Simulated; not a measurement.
# F12K2Nb2, PBE: a self-consistent calculation at fixed positions

Program: an electronic-structure code (development build), plane waves with its own PAW datasets. The cell is strained, with displaced atoms. It was generated, and needn't be a real material.

## Input

Lengths are in Å, energies in eV and positions fractional. Keys for the starting density, mixing and convergence are left out.

```yaml
crystal:
  lattice:
    - [5.192241, 0.050812, -0.019072]
    - [0.050812, 5.202845, -0.087207]
    - [-0.037002, -0.169194, 9.806869]
  atoms:
    - { symbol: F, position: [0.27059, 0.132559, 0.104898] }
    - { symbol: F, position: [0.139595, 0.732723, 0.888891] }
    - { symbol: F, position: [0.721285, 0.862235, 0.089922] }
    - { symbol: F, position: [0.892501, 0.249301, 0.887207] }
    - { symbol: F, position: [0.749863, 0.141225, 0.60348] }
    - { symbol: F, position: [0.8482, 0.742065, 0.394135] }
    - { symbol: F, position: [0.275008, 0.866395, 0.607288] }
    - { symbol: F, position: [0.105897, 0.250761, 0.397505] }
    - { symbol: F, position: [0.266851, 0.677947, 0.270935] }
    - { symbol: F, position: [0.718347, 0.73109, 0.75322] }
    - { symbol: F, position: [0.667625, 0.279271, 0.245852] }
    - { symbol: F, position: [0.272915, 0.28341, 0.740766] }
    - { symbol: K, position: [0.51024, 0.485767, 0.997875] }
    - { symbol: K, position: [0.507562, 0.477391, 0.491568] }
    - { symbol: Nb, position: [0.99494, 0.00482, 0.270203] }
    - { symbol: Nb, position: [0.994739, 0.979657, 0.746396] }
kpoints:
  mp_grid: { grid: [4, 4, 2], shift: [0.5, 0.5, 0.5] }
magnetization:
  spin_polarized: false
scf:
  occupations: { method: fermi_dirac }
  lower_state_search: "off"
hamiltonian:
  pseudopotentials: { kind: paw }
  xc: pbe
basis:
  ecutwfc: 420
```

## Result

- Free energy: -21891.8180 eV per cell, -1368.2386 eV per atom (its zero depends on the PAW datasets)
- Energy extrapolated to zero smearing: -21891.8179 eV per cell
- Valence electrons: 128
- k-points at the start of the run: 16
- Spin: not polarised

Electrons near each atom are the smooth valence density's integral over a sphere (radii in Å: F 0.96, K 1.40, Nb 1.40). The spheres may overlap, only waves up to 11 Å⁻¹ are summed, and the values aren't ionic charges.

| Atom | Electrons |
|---|---|
| F 1 | 6.58 |
| F 2 | 6.64 |
| F 3 | 6.60 |
| F 4 | 6.65 |
| F 5 | 6.67 |
| F 6 | 6.65 |
| F 7 | 6.65 |
| F 8 | 6.71 |
| F 9 | 6.61 |
| F 10 | 6.68 |
| F 11 | 6.61 |
| F 12 | 6.64 |
| K 13 | 7.87 |
| K 14 | 7.88 |
| Nb 15 | 11.03 |
| Nb 16 | 11.24 |

Long-wave Fourier components of the smooth valence density, as its integral over the cell times exp(-iG·r), in electrons:

| h k l | d, Å | Re | Im |
|---|---|---|---|
| 0 0 1 | 9.803 | -2.60 | 0.94 |
| 0 1 0 | 5.200 | 15.0 | -1.24 |
| 1 0 0 | 5.191 | 13.9 | 0.89 |
| 0 0 2 | 4.901 | -17.2 | 4.07 |
| 0 1 -1 | 4.659 | 1.24 | -1.54 |
| 1 0 -1 | 4.601 | -2.49 | -3.12 |
| 1 0 1 | 4.575 | -1.71 | 3.13 |
| 0 1 1 | 4.530 | -2.91 | 2.80 |
| 1 1 0 | 3.710 | 24.9 | 3.16 |
| 1 -1 0 | 3.639 | 26.9 | 0.91 |
| 0 1 -2 | 3.628 | -13.9 | 14.6 |
| 1 0 -2 | 3.576 | -18.4 | -17.6 |
| 1 0 2 | 3.552 | -18.2 | 21.5 |
| 0 1 2 | 3.508 | -19.0 | -16.4 |

This state isn't known to be the ground state.
